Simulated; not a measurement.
# Mo2P4, r2SCAN with spin-orbit coupling: a self-consistent calculation at fixed positions

Program: an electronic-structure code (development build), plane waves with its own PAW datasets. The cell is a known structure type with other elements put in, at an estimated volume. It was generated, and needn't be a real material.

## Input

Lengths are in Å, energies in eV and positions fractional. Keys for the starting density, mixing and convergence are left out.

```yaml
crystal:
  lattice:
    - [0.0, 3.169457, 0.0]
    - [4.354162, -1.584729, 0.0]
    - [-0.720879, 1.584729, -6.461207]
  atoms:
    - { symbol: Mo, position: [0.8452, 0.3922, 0.7018] }
    - { symbol: Mo, position: [0.1548, 0.6078, 0.2982] }
    - { symbol: P, position: [0.1665, 0.2568, 0.9688] }
    - { symbol: P, position: [0.8785, 0.7432, 0.0312] }
    - { symbol: P, position: [0.5933, 0.8021, 0.6067] }
    - { symbol: P, position: [0.3979, 0.1979, 0.3933] }
kpoints:
  mp_grid: { grid: [6, 4, 3], shift: [0.0, 0.0, 0.0] }
magnetization:
  noncollinear: true
  spin_orbit: true
scf:
  occupations: { method: gaussian, width: 0.0156 }
hamiltonian:
  pseudopotentials: { kind: paw_fr }
  xc: r2scan
basis:
  ecutwfc: 500
```

## Result

- Free energy: -12962.3602 eV per cell, -2160.3934 eV per atom (its zero depends on the PAW datasets)
- Energy extrapolated to zero smearing: -12962.3601 eV per cell
- Valence electrons: 48
- k-points at the start of the run: 38
- Spin: spinor wavefunctions, with every site's spin moment under 0.01 μB

Electrons near each atom are the smooth valence density's integral over a sphere (radii in Å: Mo 1.40, P 1.39). The spheres may overlap, only waves up to 11 Å⁻¹ are summed, and the values aren't ionic charges.

| Atom | Electrons |
|---|---|
| Mo 1 | 12.99 |
| Mo 2 | 12.99 |
| P 3 | 4.85 |
| P 4 | 4.85 |
| P 5 | 4.78 |
| P 6 | 4.78 |

Long-wave Fourier components of the smooth valence density, as the integral over the cell of the density times exp(-iG·r), in electrons:

| h k l | d, Å | Re | Im |
|---|---|---|---|
| 0 0 1 | 6.461 | -5.67 | 0.00 |
| 0 1 0 | 4.327 | -14.4 | 0.00 |
| 0 1 -1 | 3.795 | -6.42 | 0.00 |
| 0 1 1 | 3.424 | 11.4 | 0.00 |
| 0 0 2 | 3.231 | -9.09 | 0.00 |
| 1 0 0 | 2.925 | 7.82 | -0.36 |
| 1 -1 1 | 2.925 | 7.81 | -0.36 |
| 1 0 1 | 2.876 | -10.9 | -0.32 |
| 1 -1 0 | 2.876 | -10.9 | -0.32 |
| 0 1 -2 | 2.738 | 10.3 | 0.00 |
| 1 0 -1 | 2.493 | 10.8 | -0.06 |
| 1 -1 2 | 2.493 | 10.8 | -0.06 |
| 0 1 2 | 2.461 | 6.18 | 0.00 |
| 1 0 2 | 2.406 | 2.27 | -0.22 |

This state isn't known to be the ground state.
